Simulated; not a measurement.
# Cu2Er2Si2, r2SCAN: a self-consistent calculation at fixed positions

Program: an electronic-structure code (development build), plane waves with its own PAW datasets. The cell is a known structure type with other elements put in, at an estimated volume. It was generated, and needn't be a real material.

## Input

Lengths are in Å, energies in eV and positions fractional. Keys for the starting density, mixing and convergence are left out.

```yaml
crystal:
  lattice:
    - [2.07933, 3.6015, 0.0]
    - [-2.07933, 3.6015, 0.0]
    - [0.0, 0.0, 6.94722]
  atoms:
    - { symbol: Cu, position: [0.3333, 0.3334, 0.7119] }
    - { symbol: Cu, position: [0.6666, 0.6667, 0.2119] }
    - { symbol: Er, position: [0.0, 0.0, 0.0] }
    - { symbol: Er, position: [0.0, 0.0, 0.5] }
    - { symbol: Si, position: [0.3333, 0.3334, 0.2752] }
    - { symbol: Si, position: [0.6666, 0.6667, 0.7752] }
kpoints:
  mp_grid: { grid: [5, 5, 3], shift: [0.0, 0.0, 0.5] }
magnetization:
  spin_polarized: false
scf:
  occupations: { method: fermi_dirac }
  lower_state_search: standard
hamiltonian:
  pseudopotentials: { kind: paw }
  xc: r2scan
basis:
  ecutwfc: 500
```

## Result

- Free energy: -38737.3967 eV per cell, -6456.2328 eV per atom (its zero depends on the PAW datasets)
- Energy extrapolated to zero smearing: -38737.0154 eV per cell
- Valence electrons: 90
- k-points at the start of the run: 24
- Spin: not polarised

Electrons near each atom are the smooth valence density's integral over a sphere (radii in Å: Cu 1.40, Er 1.40, Si 1.40). The spheres may overlap, only waves up to 11 Å⁻¹ are summed, and the values aren't ionic charges.

| Atom | Electrons |
|---|---|
| Cu 1 | 18.85 |
| Cu 2 | 18.85 |
| Er 3 | 20.10 |
| Er 4 | 20.10 |
| Si 5 | 3.49 |
| Si 6 | 3.49 |

Long-wave Fourier components of the smooth valence density, as the integral over the cell of the density times exp(-iG·r), in electrons:

| h k l | d, Å | Re | Im |
|---|---|---|---|
| 0 1 0 | 3.602 | 14.9 | 0.01 |
| 1 0 0 | 3.602 | 14.9 | -0.01 |
| 1 1 0 | 3.602 | 14.9 | 0.00 |
| 0 0 2 | 3.474 | 1.16 | -13.3 |
| 0 1 1 | 3.197 | 23.0 | 6.56 |
| 0 1 -1 | 3.197 | -23.0 | 6.58 |
| 1 0 1 | 3.197 | 23.0 | 6.58 |
| 1 0 -1 | 3.197 | -23.0 | 6.56 |
| 1 1 1 | 3.197 | -23.0 | -6.57 |
| 1 1 -1 | 3.197 | 23.0 | -6.57 |
| 0 1 2 | 2.500 | 37.7 | 5.91 |
| 0 1 -2 | 2.500 | 37.7 | -5.92 |
| 1 0 2 | 2.500 | 37.7 | 5.92 |
| 1 0 -2 | 2.500 | 37.7 | -5.91 |

This state isn't known to be the ground state. Spin polarisation was switched off, and a magnetic state may lie much lower.
